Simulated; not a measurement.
# Co2F6Rb2, PBE +U: a self-consistent calculation at fixed positions

Program: an electronic-structure code (development build), plane waves with its own PAW datasets. The cell is a known structure type with other elements put in, at an estimated volume. It was generated, and needn't be a real material.

## Input

Lengths are in Å, energies in eV and positions fractional. Keys for the starting density, mixing and convergence are left out.

```yaml
crystal:
  lattice:
    - [4.08688567, 0.0, 0.0]
    - [0.0, 4.08688567, 0.0]
    - [0.0, 0.0, 8.17377134]
  atoms:
    - { symbol: Co, position: [0.0, 0.0, 0.0], spin: 3.0 }
    - { symbol: Co, position: [0.0, 0.0, 0.5], spin: 3.0 }
    - { symbol: F, position: [0.5, 0.0, 0.0] }
    - { symbol: F, position: [0.5, 0.0, 0.5] }
    - { symbol: F, position: [0.0, 0.5, 0.0] }
    - { symbol: F, position: [0.0, 0.5, 0.5] }
    - { symbol: F, position: [0.0, 0.0, 0.25] }
    - { symbol: F, position: [0.0, 0.0, 0.75] }
    - { symbol: Rb, position: [0.5, 0.5, 0.25] }
    - { symbol: Rb, position: [0.5, 0.5, 0.75] }
kpoints:
  mp_grid: { grid: [5, 5, 3], shift: [0.0, 0.0, 0.0] }
magnetization:
  spin_polarized: true
scf:
  occupations: { method: fermi_dirac, width: 0.029 }
  lower_state_search: full
hamiltonian:
  pseudopotentials: { kind: paw }
  xc: pbe
  hubbard:
    projectors: all-electron-ortho-atomic
    sites: [{ species: Co, l: d, u_eff: 6.81 }]
basis:
  ecutwfc: 420
```

## Result

- Free energy: -21640.4220 eV per cell, -2164.0422 eV per atom (its zero depends on the PAW datasets)
- Energy extrapolated to zero smearing: -21640.4220 eV per cell
- Valence electrons: 94
- k-points at the start of the run: 38 (the crystal's symmetry wasn't imposed)
- Spin: collinear
- Total spin moment of the cell: about 0.0 μB

Electrons near each atom are the smooth valence density's integral over a sphere (radii in Å: Co 1.39, F 0.96, Rb 1.40). The spheres may overlap, only waves up to 11 Å⁻¹ are summed, and the values aren't ionic charges. The spin moments are the program's own, from other spheres that don't overlap.

| Atom | Electrons | Spin moment, μB |
|---|---|---|
| Co 1 | 16.40 | -2.65 |
| Co 2 | 16.40 | 2.65 |
| F 3 | 6.74 | -0.04 |
| F 4 | 6.74 | 0.04 |
| F 5 | 6.74 | -0.04 |
| F 6 | 6.74 | 0.04 |
| F 7 | 6.74 | 0.00 |
| F 8 | 6.74 | 0.00 |
| Rb 9 | 7.49 | 0.00 |
| Rb 10 | 7.49 | 0.00 |

Long-wave Fourier components of the smooth valence density, as its integral over the cell times exp(-iG·r), in electrons:

| h k l | d, Å | Re | Im |
|---|---|---|---|
| 0 0 2 | 4.087 | 28.9 | 0.00 |
| 0 1 0 | 4.087 | 28.9 | 0.00 |
| 1 0 0 | 4.087 | 28.9 | 0.00 |
| 0 1 1 | 3.655 | -0.03 | 0.00 |
| 0 1 -1 | 3.655 | 0.03 | 0.00 |
| 0 1 2 | 2.890 | 21.4 | 0.00 |
| 0 1 -2 | 2.890 | 21.4 | 0.00 |
| 1 0 2 | 2.890 | 21.5 | 0.00 |
| 1 0 -2 | 2.890 | 21.4 | 0.00 |
| 1 1 0 | 2.890 | 21.4 | 0.00 |
| 1 -1 0 | 2.890 | 21.4 | 0.00 |
| 1 1 1 | 2.725 | -0.05 | 0.00 |
| 1 1 -1 | 2.725 | -0.04 | 0.00 |
| 1 -1 1 | 2.725 | 0.05 | 0.00 |

This state isn't known to be the ground state.
